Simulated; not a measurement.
# Eu2Pt2Ge6, a composed functional: a self-consistent calculation at fixed positions

Program: an electronic-structure code (development build), plane waves with its own PAW datasets. The cell is strained, with displaced atoms. It was generated, and needn't be a real material.

## Input

Lengths are in Å, energies in eV and positions fractional. Keys for the starting density, mixing and convergence are left out.

```yaml
crystal:
  lattice:
    - [-2.440113, 6.935918, 4.957385]
    - [4.455212, -0.117213, -0.032546]
    - [2.205687, 2.293514, -5.036804]
  atoms:
    - { symbol: Eu, position: [0.999416, 0.996015, 0.993126] }
    - { symbol: Eu, position: [0.498704, 0.00704, 0.491121] }
    - { symbol: Pt, position: [0.316254, 0.656289, 0.020216] }
    - { symbol: Pt, position: [0.821143, 0.648389, 0.530838] }
    - { symbol: Ge, position: [0.206692, 0.425539, 0.390783] }
    - { symbol: Ge, position: [0.705955, 0.409022, 0.891062] }
    - { symbol: Ge, position: [0.379336, 0.256839, 0.873493] }
    - { symbol: Ge, position: [0.878006, 0.254099, 0.365432] }
    - { symbol: Ge, position: [0.127006, 0.752861, 0.619849] }
    - { symbol: Ge, position: [0.632542, 0.756403, 0.112475] }
kpoints:
  mp_grid: { grid: [2, 5, 4], shift: [0.0, 0.5, 0.0] }
magnetization:
  spin_polarized: false
scf:
  occupations: { method: fermi_dirac }
  lower_state_search: "off"
hamiltonian:
  pseudopotentials: { kind: paw }
  xc:
    exchange: { pbe: { weight: 1.0, kappa: 0.753, mu: 0.1886 } }
    correlation: pbesol
basis:
  ecutwfc: 420
```

## Result

- Free energy: -68166.7817 eV per cell, -6816.6782 eV per atom (its zero depends on the PAW datasets)
- Energy extrapolated to zero smearing: -68165.8996 eV per cell
- Valence electrons: 154
- k-points at the start of the run: 22
- Spin: not polarised

Electrons near each atom are the smooth valence density's integral over a sphere (radii in Å: Eu 1.40, Pt 1.40, Ge 1.40). The spheres may overlap, only waves up to 11 Å⁻¹ are summed, and the values aren't ionic charges.

| Atom | Electrons |
|---|---|
| Eu 1 | 14.66 |
| Eu 2 | 14.66 |
| Pt 3 | 17.21 |
| Pt 4 | 17.21 |
| Ge 5 | 13.05 |
| Ge 6 | 13.11 |
| Ge 7 | 13.07 |
| Ge 8 | 13.06 |
| Ge 9 | 13.06 |
| Ge 10 | 13.00 |

Long-wave Fourier components of the smooth valence density, as its integral over the cell times exp(-iG·r), in electrons:

| h k l | d, Å | Re | Im |
|---|---|---|---|
| 1 0 0 | 8.315 | 0.67 | 0.09 |
| 0 0 1 | 5.449 | 1.02 | 0.82 |
| 1 0 -1 | 5.000 | -19.4 | -4.39 |
| 1 0 1 | 4.215 | -9.82 | -8.52 |
| 2 0 0 | 4.157 | -13.1 | 9.40 |
| 1 -1 -1 | 4.089 | -10.4 | 6.80 |
| 0 1 0 | 4.043 | -11.2 | 10.8 |
| 1 -1 0 | 4.004 | -1.83 | -1.19 |
| 0 1 1 | 3.871 | 0.10 | -0.18 |
| 2 0 -1 | 3.645 | -1.16 | -0.52 |
| 2 -1 -1 | 3.497 | -1.78 | -0.57 |
| 1 1 0 | 3.354 | 0.63 | 1.87 |
| 2 -1 0 | 3.288 | 23.8 | 4.12 |
| 1 1 1 | 3.122 | 22.3 | 0.14 |

This state isn't known to be the ground state.
